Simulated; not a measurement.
# Cl6I2Pd, PBEsol +U: a self-consistent calculation at fixed positions

Program: an electronic-structure code (development build), plane waves with its own PAW datasets. The cell is a known structure type with other elements put in, then strained and with its atoms displaced. It was generated, and needn't be a real material.

## Input

Lengths are in Å, energies in eV and positions fractional. Keys for the starting density, mixing and convergence are left out.

```yaml
crystal:
  lattice:
    - [-3.808833, 3.779074, 4.19074]
    - [3.778957, -3.770102, 4.15554]
    - [3.834452, 3.795721, -4.18261]
  atoms:
    - { symbol: Cl, position: [0.32149, 0.298631, 0.962712] }
    - { symbol: Cl, position: [0.637653, 0.6498, 0.990232] }
    - { symbol: Cl, position: [0.175421, 0.193818, 0.343536] }
    - { symbol: Cl, position: [0.201416, 0.793858, 0.981829] }
    - { symbol: Cl, position: [0.784253, 0.785421, 0.602033] }
    - { symbol: Cl, position: [0.804081, 0.241985, 0.048103] }
    - { symbol: I, position: [0.79623, 0.294192, 0.543171] }
    - { symbol: I, position: [0.224588, 0.738867, 0.489486] }
    - { symbol: Pd, position: [0.024505, 0.013845, 0.995173] }
kpoints:
  mp_grid: { grid: [3, 3, 4], shift: [0.0, 0.0, 0.5] }
magnetization:
  spin_polarized: false
scf:
  occupations: { method: fermi_dirac }
  lower_state_search: "off"
hamiltonian:
  pseudopotentials: { kind: paw }
  xc: pbesol
  hubbard:
    projectors: all-electron-ortho-atomic
    sites: [{ species: Pd, l: d, u: 3.64, j: 0.53 }]
basis:
  ecutwfc: 420
```

## Result

- Free energy: -28131.6527 eV per cell, -3125.7392 eV per atom (its zero depends on the PAW datasets)
- Energy extrapolated to zero smearing: -28131.4479 eV per cell
- Valence electrons: 94
- k-points at the start of the run: 18
- Spin: not polarised

Electrons near each atom are the smooth valence density's integral over a sphere (radii in Å: Cl 1.28, I 1.40, Pd 1.40). The spheres may overlap, only waves up to 11 Å⁻¹ are summed, and the values aren't ionic charges.

| Atom | Electrons |
|---|---|
| Cl 1 | 5.99 |
| Cl 2 | 5.96 |
| Cl 3 | 6.70 |
| Cl 4 | 6.22 |
| Cl 5 | 6.22 |
| Cl 6 | 6.05 |
| I 7 | 14.80 |
| I 8 | 14.79 |
| Pd 9 | 18.28 |

Eigenvalues of the Hubbard occupation matrices (for one spin):

- Pd 9 4d: 0.66 0.87 0.94 0.95 0.98

Long-wave Fourier components of the smooth valence density, as its integral over the cell times exp(-iG·r), in electrons:

| h k l | d, Å | Re | Im |
|---|---|---|---|
| 1 0 -1 | 5.645 | 13.1 | -2.87 |
| 1 0 0 | 5.615 | 22.9 | -3.12 |
| 0 1 0 | 5.605 | 10.6 | -1.63 |
| 0 1 -1 | 5.603 | 19.3 | -2.56 |
| 0 0 1 | 5.388 | 2.24 | 2.62 |
| 1 -1 0 | 5.352 | -0.14 | -2.74 |
| 1 1 -1 | 4.173 | 4.03 | -2.93 |
| 1 -1 -1 | 3.807 | 30.4 | -0.47 |
| 1 -1 1 | 3.787 | 32.8 | -2.30 |
| 1 1 -2 | 3.305 | 33.8 | -1.80 |
| 2 0 -1 | 3.301 | 30.4 | -4.79 |
| 1 1 0 | 3.294 | 29.2 | -9.63 |
| 0 2 -1 | 3.280 | 30.0 | -4.87 |
| 1 0 -2 | 3.163 | -3.10 | -0.63 |

This state isn't known to be the ground state.
